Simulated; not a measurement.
# Co2VGa, a composed functional: a self-consistent calculation at fixed positions

Program: an electronic-structure code (development build), plane waves with its own PAW datasets. The cell matches entry 1524871 of the Crystallography Open Database, at 1.024 times its volume per atom.

## Input

Lengths are in Å, energies in eV and positions fractional. Keys for the starting density, mixing and convergence are left out.

```yaml
crystal:
  lattice:
    - [0.0, 2.91346, 2.91346]
    - [2.91346, 0.0, 2.91346]
    - [2.91346, 2.91346, 0.0]
  atoms:
    - { symbol: Co, position: [0.25, 0.25, 0.25] }
    - { symbol: Co, position: [0.75, 0.75, 0.75] }
    - { symbol: V, position: [0.5, 0.5, 0.5] }
    - { symbol: Ga, position: [0.0, 0.0, 0.0] }
kpoints:
  mp_grid: { grid: [5, 5, 5], shift: [0.0, 0.0, 0.0] }
magnetization:
  spin_polarized: false
scf:
  occupations: { method: fermi_dirac, width: 0.1165 }
  lower_state_search: "off"
hamiltonian:
  pseudopotentials: { kind: paw }
  xc: { exchange: r2scan, correlation: pbe }
basis:
  ecutwfc: 500
```

## Result

- Free energy: -16968.7875 eV per cell, -4242.1969 eV per atom (its zero depends on the PAW datasets)
- Energy extrapolated to zero smearing: -16968.6523 eV per cell
- Valence electrons: 60
- k-points at the start of the run: 10
- Spin: not polarised

Electrons near each atom are the smooth valence density's integral over a sphere (radii in Å: Co 1.39, V 1.40, Ga 1.40). The spheres may overlap, only waves up to 11 Å⁻¹ are summed, and the values aren't ionic charges.

| Atom | Electrons |
|---|---|
| Co 1 | 17.09 |
| Co 2 | 17.09 |
| V 3 | 12.50 |
| Ga 4 | 12.64 |

Long-wave Fourier components of the smooth valence density, as its integral over the cell times exp(-iG·r), in electrons:

| h k l | d, Å | Re | Im |
|---|---|---|---|
| 0 1 0 | 3.364 | 0.68 | 0.00 |
| 1 0 0 | 3.364 | 0.68 | 0.00 |
| 0 0 1 | 3.364 | 0.68 | 0.00 |
| 1 1 1 | 3.364 | 0.68 | 0.00 |
| 0 1 1 | 2.913 | -7.84 | 0.00 |
| 1 0 1 | 2.913 | -7.84 | 0.00 |
| 1 1 0 | 2.913 | -7.84 | 0.00 |
| 0 1 -1 | 2.060 | 32.5 | 0.00 |
| 1 0 -1 | 2.060 | 32.5 | 0.00 |
| 1 1 2 | 2.060 | 32.5 | 0.00 |
| 1 2 1 | 2.060 | 32.5 | 0.00 |
| 1 -1 0 | 2.060 | 32.5 | 0.00 |
| 2 1 1 | 2.060 | 32.5 | 0.00 |
| 0 1 2 | 1.757 | 1.47 | 0.00 |

This state isn't known to be the ground state.
